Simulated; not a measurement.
# I2, r2SCAN: a self-consistent calculation at fixed positions

Program: an electronic-structure code (development build), plane waves with its own PAW datasets. The cell is a crystal's, with a point defect. It was generated, and needn't be a real material.

## Input

Lengths are in Å, energies in eV and positions fractional. Keys for the starting density, mixing and convergence are left out.

```yaml
crystal:
  lattice:
    - [4.117692, 0.018612, -0.008062]
    - [-2.042727, 3.567926, -0.010713]
    - [-0.013319, -0.028126, 6.839739]
  atoms:
    - { symbol: I, position: [0.328353, 0.650047, 0.713685] }
    - { symbol: I, position: [0.726761, 0.365066, 0.190355] }
kpoints:
  mp_grid: { grid: [5, 5, 3], shift: [0.0, 0.5, 0.0] }
magnetization:
  spin_polarized: false
scf:
  occupations: { method: methfessel_paxton, width: 0.2808 }
  lower_state_search: "off"
hamiltonian:
  pseudopotentials: { kind: paw }
  xc: r2scan
basis:
  ecutwfc: 500
```

## Result

- Free energy: -15054.5082 eV per cell, -7527.2541 eV per atom (its zero depends on the PAW datasets)
- Energy extrapolated to zero smearing: -15054.4964 eV per cell
- Valence electrons: 34
- k-points at the start of the run: 38
- Spin: not polarised

Electrons near each atom are the smooth valence density's integral over a sphere (radii in Å: I 1.40). The spheres may overlap, only waves up to 11 Å⁻¹ are summed, and the values aren't ionic charges.

| Atom | Electrons |
|---|---|
| I 1 | 14.84 |
| I 2 | 14.84 |

Long-wave Fourier components of the smooth valence density, as its integral over the cell times exp(-iG·r), in electrons:

| h k l | d, Å | Re | Im |
|---|---|---|---|
| 0 0 1 | 6.840 | 2.11 | 0.66 |
| 1 0 0 | 3.583 | -7.09 | 1.24 |
| 0 1 0 | 3.577 | -14.3 | 0.68 |
| 1 -1 0 | 3.555 | -12.3 | 1.56 |
| 0 0 2 | 3.420 | -18.1 | -12.5 |
| 1 0 -1 | 3.183 | -18.2 | 9.34 |
| 0 1 -1 | 3.180 | 14.5 | -5.27 |
| 1 0 1 | 3.164 | 19.2 | 2.48 |
| 0 1 1 | 3.159 | -16.7 | -4.33 |
| 1 -1 1 | 3.155 | -18.0 | -3.21 |
| 1 -1 -1 | 3.153 | 15.2 | -6.89 |
| 1 0 -2 | 2.483 | 2.06 | -2.02 |
| 0 1 -2 | 2.482 | 9.75 | -7.42 |
| 1 -1 2 | 2.465 | 6.14 | 3.17 |

This state isn't known to be the ground state.
